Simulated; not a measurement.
# Th2Os4, r2SCAN: a self-consistent calculation at fixed positions

Program: an electronic-structure code (development build), plane waves with its own PAW datasets. The cell is a known structure type with other elements put in, at an estimated volume. It was generated, and needn't be a real material.

## Input

Lengths are in Å, energies in eV and positions fractional. Keys for the starting density, mixing and convergence are left out.

```yaml
crystal:
  lattice:
    - [0.0, 3.785957, 3.785957]
    - [3.785957, 0.0, 3.785957]
    - [3.785957, 3.785957, 0.0]
  atoms:
    - { symbol: Th, position: [0.0, 0.0, 0.0] }
    - { symbol: Th, position: [0.25, 0.25, 0.25] }
    - { symbol: Os, position: [0.625, 0.625, 0.625] }
    - { symbol: Os, position: [0.125, 0.625, 0.625] }
    - { symbol: Os, position: [0.625, 0.625, 0.125] }
    - { symbol: Os, position: [0.625, 0.125, 0.625] }
kpoints:
  mp_grid: { grid: [4, 4, 4], shift: [0.0, 0.0, 0.0] }
magnetization:
  spin_polarized: false
scf:
  occupations: { method: fermi_dirac, width: 0.1057 }
  lower_state_search: "off"
hamiltonian:
  pseudopotentials: { kind: paw }
  xc: r2scan
basis:
  ecutwfc: 500
```

## Result

- Free energy: -72081.0295 eV per cell, -12013.5049 eV per atom (its zero depends on the PAW datasets)
- Energy extrapolated to zero smearing: -72080.9447 eV per cell
- Valence electrons: 88
- k-points at the start of the run: 8
- Spin: not polarised

Electrons near each atom are the smooth valence density's integral over a sphere (radii in Å: Th 1.40, Os 1.40). The spheres may overlap, only waves up to 11 Å⁻¹ are summed, and the values aren't ionic charges.

| Atom | Electrons |
|---|---|
| Th 1 | 8.77 |
| Th 2 | 8.77 |
| Os 3 | 15.15 |
| Os 4 | 15.15 |
| Os 5 | 15.15 |
| Os 6 | 15.15 |

Long-wave Fourier components of the smooth valence density, as its integral over the cell times exp(-iG·r), in electrons:

| h k l | d, Å | Re | Im |
|---|---|---|---|
| 0 1 0 | 4.372 | -10.3 | 10.3 |
| 1 0 0 | 4.372 | -10.3 | 10.3 |
| 0 0 1 | 4.372 | -10.3 | 10.3 |
| 1 1 1 | 4.372 | -10.3 | -10.3 |
| 1 -1 0 | 2.677 | 5.69 | 0.00 |
| 0 1 -1 | 2.677 | 5.69 | 0.00 |
| 1 0 -1 | 2.677 | 5.69 | 0.00 |
| 1 2 1 | 2.677 | 5.69 | 0.00 |
| 2 1 1 | 2.677 | 5.69 | 0.00 |
| 1 1 2 | 2.677 | 5.69 | 0.00 |
| 1 -1 1 | 2.283 | 10.9 | -10.9 |
| 1 -1 -1 | 2.283 | 10.9 | 10.9 |
| 0 2 1 | 2.283 | 10.9 | 10.9 |
| 1 1 -1 | 2.283 | 10.9 | -10.9 |

This state isn't known to be the ground state.
